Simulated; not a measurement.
# Ge6Sn2, PBEsol: a self-consistent calculation at fixed positions

Program: an electronic-structure code (development build), plane waves with its own PAW datasets. The cell is a known structure type with other elements put in, at an estimated volume, with no exact symmetry. It was generated, and needn't be a real material.

## Input

Lengths are in Å, energies in eV and positions fractional. Keys for the starting density, mixing and convergence are left out.

```yaml
crystal:
  lattice:
    - [5.94426793, 0.00497871, -0.00459712]
    - [0.00391729, 4.71595582, 0.02688282]
    - [-0.00396851, 0.02949669, 5.12425914]
  atoms:
    - { symbol: Ge, position: [0.00131, 0.519469, 0.668141] }
    - { symbol: Ge, position: [0.465088, 0.974204, 0.318261] }
    - { symbol: Sn, position: [0.999153, 0.018028, 0.314154] }
    - { symbol: Sn, position: [0.475607, 0.490792, 0.665707] }
    - { symbol: Ge, position: [0.254771, 0.013125, 0.842104] }
    - { symbol: Ge, position: [0.765924, 0.993708, 0.858694] }
    - { symbol: Ge, position: [0.753377, 0.481739, 0.151796] }
    - { symbol: Ge, position: [0.245515, 0.497898, 0.155674] }
kpoints:
  mp_grid: { grid: [3, 4, 4], shift: [0.0, 0.5, 0.0] }
magnetization:
  spin_polarized: false
scf:
  occupations: { method: fermi_dirac }
  lower_state_search: "off"
hamiltonian:
  pseudopotentials: { kind: paw }
  xc: pbesol
basis:
  ecutwfc: 420
```

## Result

- Free energy: -37417.4810 eV per cell, -4677.1851 eV per atom (its zero depends on the PAW datasets)
- Energy extrapolated to zero smearing: -37417.4183 eV per cell
- Valence electrons: 112
- k-points at the start of the run: 24
- Spin: not polarised

Electrons near each atom are the smooth valence density's integral over a sphere (radii in Å: Ge 1.40, Sn 1.40). The spheres may overlap, only waves up to 11 Å⁻¹ are summed, and the values aren't ionic charges.

| Atom | Electrons |
|---|---|
| Ge 1 | 12.84 |
| Ge 2 | 12.90 |
| Sn 3 | 12.39 |
| Sn 4 | 12.35 |
| Ge 5 | 12.94 |
| Ge 6 | 12.86 |
| Ge 7 | 12.87 |
| Ge 8 | 12.94 |

Long-wave Fourier components of the smooth valence density, as its integral over the cell times exp(-iG·r), in electrons:

| h k l | d, Å | Re | Im |
|---|---|---|---|
| 1 0 0 | 5.944 | 1.92 | -4.62 |
| 0 0 1 | 5.124 | 6.83 | -1.50 |
| 0 1 0 | 4.716 | -0.09 | -0.54 |
| 1 0 -1 | 3.884 | 1.10 | 0.90 |
| 1 0 1 | 3.878 | 0.74 | 4.83 |
| 1 1 0 | 3.697 | -1.80 | -1.54 |
| 1 -1 0 | 3.691 | -1.99 | 0.20 |
| 0 1 1 | 3.490 | 1.54 | -2.35 |
| 0 1 -1 | 3.450 | 3.04 | -0.96 |
| 1 1 1 | 3.010 | -4.62 | -0.60 |
| 1 -1 -1 | 3.009 | 0.20 | -2.01 |
| 1 1 -1 | 2.987 | 7.23 | 2.65 |
| 1 -1 1 | 2.981 | 3.32 | 3.24 |
| 2 0 0 | 2.972 | -4.10 | 8.80 |

This state isn't known to be the ground state.
